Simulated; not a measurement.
# Hg2P2O8, a composed functional: a self-consistent calculation at fixed positions

Program: an electronic-structure code (development build), plane waves with its own PAW datasets. The cell is a known structure type with other elements put in, at an estimated volume. It was generated, and needn't be a real material.

## Input

Lengths are in Å, energies in eV and positions fractional. Keys for the starting density, mixing and convergence are left out.

```yaml
crystal:
  lattice:
    - [0.0, 5.377012, 0.0]
    - [5.377012, 0.0, 0.0]
    - [2.688506, 2.688506, -5.910331]
  atoms:
    - { symbol: Hg, position: [0.875, 0.625, 0.75] }
    - { symbol: Hg, position: [0.125, 0.375, 0.25] }
    - { symbol: P, position: [0.375, 0.125, 0.75] }
    - { symbol: P, position: [0.625, 0.875, 0.25] }
    - { symbol: O, position: [0.15343, 0.27435, 0.91348] }
    - { symbol: O, position: [0.77435, 0.93309, 0.41348] }
    - { symbol: O, position: [0.43309, 0.81217, 0.91348] }
    - { symbol: O, position: [0.31217, 0.65343, 0.41348] }
    - { symbol: O, position: [0.84657, 0.72565, 0.08652] }
    - { symbol: O, position: [0.22565, 0.06691, 0.58652] }
    - { symbol: O, position: [0.56691, 0.18783, 0.08652] }
    - { symbol: O, position: [0.68783, 0.34657, 0.58652] }
kpoints:
  mp_grid: { grid: [4, 4, 3], shift: [0.5, 0.5, 0.0] }
magnetization:
  spin_polarized: false
scf:
  occupations: { method: cold, width: 0.0119 }
  lower_state_search: "off"
hamiltonian:
  pseudopotentials: { kind: paw }
  xc: { exchange: r2scan, correlation: pbe }
basis:
  ecutwfc: 500
```

## Result

- Free energy: -33707.9109 eV per cell, -2808.9926 eV per atom (its zero depends on the PAW datasets)
- Energy extrapolated to zero smearing: -33707.9109 eV per cell
- Valence electrons: 98
- k-points at the start of the run: 24
- Spin: not polarised

Electrons near each atom are the smooth valence density's integral over a sphere (radii in Å: Hg 1.40, P 1.39, O 0.95). The spheres may overlap, only waves up to 11 Å⁻¹ are summed, and the values aren't ionic charges.

| Atom | Electrons |
|---|---|
| Hg 1 | 18.11 |
| Hg 2 | 18.11 |
| P 3 | 6.23 |
| P 4 | 6.23 |
| O 5 | 5.59 |
| O 6 | 5.59 |
| O 7 | 5.59 |
| O 8 | 5.59 |
| O 9 | 5.59 |
| O 10 | 5.59 |
| O 11 | 5.59 |
| O 12 | 5.59 |

Long-wave Fourier components of the smooth valence density, as its integral over the cell times exp(-iG·r), in electrons:

| h k l | d, Å | Re | Im |
|---|---|---|---|
| 0 1 0 | 4.894 | -12.6 | 0.00 |
| 1 0 0 | 4.894 | 12.6 | 0.00 |
| 0 1 1 | 4.894 | -12.6 | 0.00 |
| 1 0 1 | 4.894 | -12.6 | 0.00 |
| 1 1 0 | 3.198 | -30.7 | 0.00 |
| 1 -1 1 | 3.198 | 30.7 | 0.00 |
| 1 -1 -1 | 3.198 | -30.7 | 0.00 |
| 1 1 2 | 3.198 | 30.7 | 0.00 |
| 0 1 -1 | 3.178 | 9.14 | 0.00 |
| 1 0 -1 | 3.178 | 9.15 | 0.00 |
| 0 1 2 | 3.178 | 9.14 | 0.00 |
| 1 0 2 | 3.178 | -9.15 | 0.00 |
| 0 0 2 | 2.955 | -11.2 | 0.00 |
| 0 2 1 | 2.688 | 5.94 | 0.00 |

This state isn't known to be the ground state.
